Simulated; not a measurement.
# F, PBE: a self-consistent calculation at fixed positions

Program: an electronic-structure code (development build), plane waves with its own PAW datasets. The system is an isolated atom, molecule or cluster in a periodic box.

## Input

Lengths are in Å, energies in eV and positions fractional. Keys for the starting density, mixing and convergence are left out.

```yaml
crystal:
  lattice:
    - [6.515603, 0.0, 0.0]
    - [0.0, 9.60463, 0.0]
    - [0.0, 0.0, 9.004037]
  atoms:
    - { symbol: F, position: [0.738671, 0.932429, 0.62715] }
kpoints:
  mp_grid: { grid: [1, 1, 1], shift: [0.0, 0.0, 0.0] }
magnetization:
  spin_polarized: false
scf:
  occupations: { method: fermi_dirac }
  lower_state_search: "off"
hamiltonian:
  pseudopotentials: { kind: paw }
  xc: pbe
basis:
  ecutwfc: 420
```

## Result

- Free energy: -804.0291 eV per cell, -804.0291 eV per atom (its zero depends on the PAW datasets)
- Energy extrapolated to zero smearing: -803.8939 eV per cell
- Valence electrons: 7
- k-points at the start of the run: 1
- Spin: not polarised

Electrons near each atom are the smooth valence density's integral over a sphere (radii in Å: F 0.96). The spheres may overlap, only waves up to 11 Å⁻¹ are summed, and the values aren't ionic charges.

| Atom | Electrons |
|---|---|
| F 1 | 6.24 |

Long-wave Fourier components of the smooth valence density, as its integral over the cell times exp(-iG·r), in electrons:

| h k l | d, Å | Re | Im |
|---|---|---|---|
| 0 1 0 | 9.605 | 6.19 | 2.80 |
| 0 0 1 | 9.004 | -4.72 | 4.85 |
| 0 1 1 | 6.569 | -6.11 | 2.40 |
| 0 1 -1 | 6.569 | -2.24 | -6.17 |
| 1 0 0 | 6.516 | -0.47 | 6.54 |
| 1 1 0 | 5.392 | -3.03 | 5.60 |
| 1 -1 0 | 5.392 | 2.21 | 5.98 |
| 1 0 1 | 5.279 | -4.22 | -4.74 |
| 1 0 -1 | 5.279 | 4.85 | -4.09 |
| 0 2 0 | 4.802 | 4.11 | 4.67 |
| 1 1 1 | 4.626 | -1.84 | -5.89 |
| 1 1 -1 | 4.626 | 5.93 | -1.68 |
| 1 -1 1 | 4.626 | -5.63 | -2.51 |
| 1 -1 -1 | 4.626 | 2.66 | -5.57 |

This state isn't known to be the ground state.
